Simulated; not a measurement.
# Zn2CuAs2O8, a composed functional: a self-consistent calculation at fixed positions

Program: an electronic-structure code (development build), plane waves with its own PAW datasets. The cell is a slab in vacuum. It was generated, and needn't be a real material.

## Input

Lengths are in Å, energies in eV and positions fractional. Keys for the starting density, mixing and convergence are left out.

```yaml
crystal:
  lattice:
    - [4.966131, 0.0, 0.0]
    - [0.742878, 6.48607, 0.0]
    - [0.0, 0.0, 20.59778377]
  atoms:
    - { symbol: Zn, position: [0.141227, 0.108334, 0.45954666] }
    - { symbol: Zn, position: [0.442673, 0.596138, 0.57292005] }
    - { symbol: Cu, position: [0.488897, 0.456419, 0.41266576], spin: 1.0 }
    - { symbol: As, position: [0.605188, 0.099615, 0.55174268] }
    - { symbol: As, position: [0.973617, 0.624381, 0.48960253] }
    - { symbol: O, position: [0.922326, 0.133015, 0.54759292] }
    - { symbol: O, position: [0.642801, 0.540103, 0.49346681] }
    - { symbol: O, position: [0.55804, 0.863332, 0.58654735] }
    - { symbol: O, position: [0.97694, 0.812421, 0.4465204] }
    - { symbol: O, position: [0.543809, 0.05584, 0.4763182] }
    - { symbol: O, position: [0.081346, 0.628935, 0.56030496] }
    - { symbol: O, position: [0.381195, 0.294635, 0.58733425] }
    - { symbol: O, position: [0.157675, 0.424949, 0.46598825] }
kpoints:
  mp_grid: { grid: [4, 3, 1], shift: [0.0, 0.5, 0.0] }
magnetization:
  spin_polarized: true
scf:
  occupations: { method: fermi_dirac }
hamiltonian:
  pseudopotentials: { kind: paw }
  xc: { exchange: { rpbe: 0.18, slater: 0.82 }, correlation: pbe }
efield:
  axis: 3
  dipole_correction: true
basis:
  ecutwfc: 420
```

## Result

- Free energy: -26925.1081 eV per cell, -2071.1622 eV per atom (its zero depends on the PAW datasets)
- Energy extrapolated to zero smearing: -26924.9966 eV per cell
- Valence electrons: 121
- k-points at the start of the run: 7
- Spin: collinear
- Total spin moment of the cell: about 0.4 μB

Electrons near each atom are the smooth valence density's integral over a sphere (radii in Å: Zn 1.40, Cu 1.40, As 1.40, O 0.95). The spheres may overlap, only waves up to 11 Å⁻¹ are summed, and the values aren't ionic charges. The spin moments are the program's own, from other spheres that don't overlap.

| Atom | Electrons | Spin moment, μB |
|---|---|---|
| Zn 1 | 11.19 | 0.00 |
| Zn 2 | 12.07 | 0.02 |
| Cu 3 | 18.36 | 0.07 |
| As 4 | 17.05 | 0.00 |
| As 5 | 18.41 | 0.00 |
| O 6 | 5.75 | 0.02 |
| O 7 | 5.70 | 0.02 |
| O 8 | 5.64 | 0.08 |
| O 9 | 5.93 | 0.00 |
| O 10 | 5.78 | 0.01 |
| O 11 | 5.96 | 0.02 |
| O 12 | 5.58 | 0.06 |
| O 13 | 5.88 | 0.01 |

Long-wave Fourier components of the smooth valence density, as its integral over the cell times exp(-iG·r), in electrons:

| h k l | d, Å | Re | Im |
|---|---|---|---|
| 0 0 1 | 20.598 | -112 | 2.14 |
| 0 0 2 | 10.299 | 87.0 | -3.50 |
| 0 0 3 | 6.866 | -53.3 | 3.54 |
| 0 1 0 | 6.486 | -17.0 | -2.90 |
| 0 1 1 | 6.187 | 12.3 | 9.80 |
| 0 1 -1 | 6.187 | 17.0 | -5.03 |
| 0 1 2 | 5.488 | -4.53 | -13.4 |
| 0 1 -2 | 5.488 | -12.3 | 11.4 |
| 0 0 4 | 5.149 | 19.1 | -2.10 |
| 1 0 0 | 4.934 | -17.1 | -2.90 |
| 1 0 1 | 4.798 | 10.5 | -1.70 |
| 1 0 -1 | 4.798 | 15.3 | 5.95 |
| 0 1 3 | 4.715 | -3.40 | 12.6 |
| 0 1 -3 | 4.715 | 4.55 | -14.4 |

This state isn't known to be the ground state.
